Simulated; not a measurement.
# TmF3Rb, PBE +U: a self-consistent calculation at fixed positions

Program: an electronic-structure code (development build), plane waves with its own PAW datasets. The cell is a known structure type with other elements put in, at an estimated volume. It was generated, and needn't be a real material.

## Input

Lengths are in Å, energies in eV and positions fractional. Keys for the starting density, mixing and convergence are left out.

```yaml
crystal:
  lattice:
    - [4.79247775, 0.0, 0.0]
    - [0.0, 4.79247775, 0.0]
    - [0.0, 0.0, 4.79247775]
  symmetry: { detect: false, time_reversal: true }
  atoms:
    - { symbol: Tm, position: [0.0, 0.0, 0.0], spin: 2.0 }
    - { symbol: F, position: [0.5, 0.0, 0.0] }
    - { symbol: F, position: [0.0, 0.5, 0.0] }
    - { symbol: F, position: [0.0, 0.0, 0.5] }
    - { symbol: Rb, position: [0.5, 0.5, 0.5] }
kpoints:
  mp_grid: { grid: [4, 4, 4], shift: [0.5, 0.5, 0.5] }
magnetization:
  spin_polarized: true
scf:
  occupations: { method: fermi_dirac, width: 0.0361 }
hamiltonian:
  pseudopotentials: { kind: paw }
  xc: pbe
  hubbard:
    sites: [{ species: Tm, l: f, u_eff: 7.28 }]
    projectors: all-electron-ortho-atomic
basis:
  ecutwfc: 420
```

## Result

- Free energy: -18611.6808 eV per cell, -3722.3362 eV per atom (its zero depends on the PAW datasets)
- Energy extrapolated to zero smearing: -18611.6808 eV per cell
- Valence electrons: 53
- k-points at the start of the run: 32
- Spin: collinear
- Total spin moment of the cell: about 1.0 μB

Electrons near each atom are the smooth valence density's integral over a sphere (radii in Å: Tm 1.40, F 0.96, Rb 1.40). The spheres may overlap, only waves up to 11 Å⁻¹ are summed, and the values aren't ionic charges. The spin moments are the program's own, from other spheres that don't overlap.

| Atom | Electrons | Spin moment, μB |
|---|---|---|
| Tm 1 | 20.97 | 0.99 |
| F 2 | 6.68 | 0.00 |
| F 3 | 6.68 | 0.00 |
| F 4 | 6.68 | 0.00 |
| Rb 5 | 7.41 | 0.00 |

Eigenvalues of the Hubbard occupation matrices (spin up; spin down):

- Tm 1 4f: 1.00 1.00 1.00 1.00 1.00 1.00 1.00; 0.00 1.00 1.00 1.00 1.00 1.00 1.00

Long-wave Fourier components of the smooth valence density, as its integral over the cell times exp(-iG·r), in electrons:

| h k l | d, Å | Re | Im |
|---|---|---|---|
| 0 0 1 | 4.793 | 19.5 | 0.00 |
| 0 1 0 | 4.793 | 19.5 | 0.00 |
| 1 0 0 | 4.793 | 19.5 | 0.00 |
| 0 1 1 | 3.389 | 15.9 | 0.00 |
| 0 1 -1 | 3.389 | 15.9 | 0.00 |
| 1 0 1 | 3.389 | 15.9 | 0.00 |
| 1 0 -1 | 3.389 | 15.9 | 0.00 |
| 1 1 0 | 3.389 | 15.9 | 0.00 |
| 1 -1 0 | 3.389 | 15.9 | 0.00 |
| 1 1 1 | 2.767 | -4.35 | 0.00 |
| 1 1 -1 | 2.767 | -4.36 | 0.00 |
| 1 -1 1 | 2.767 | -4.35 | 0.00 |
| 1 -1 -1 | 2.767 | -4.35 | 0.00 |
| 0 0 2 | 2.396 | 31.1 | 0.00 |

This state isn't known to be the ground state. An open f shell has many self-consistent states, and a run often ends in a higher one.
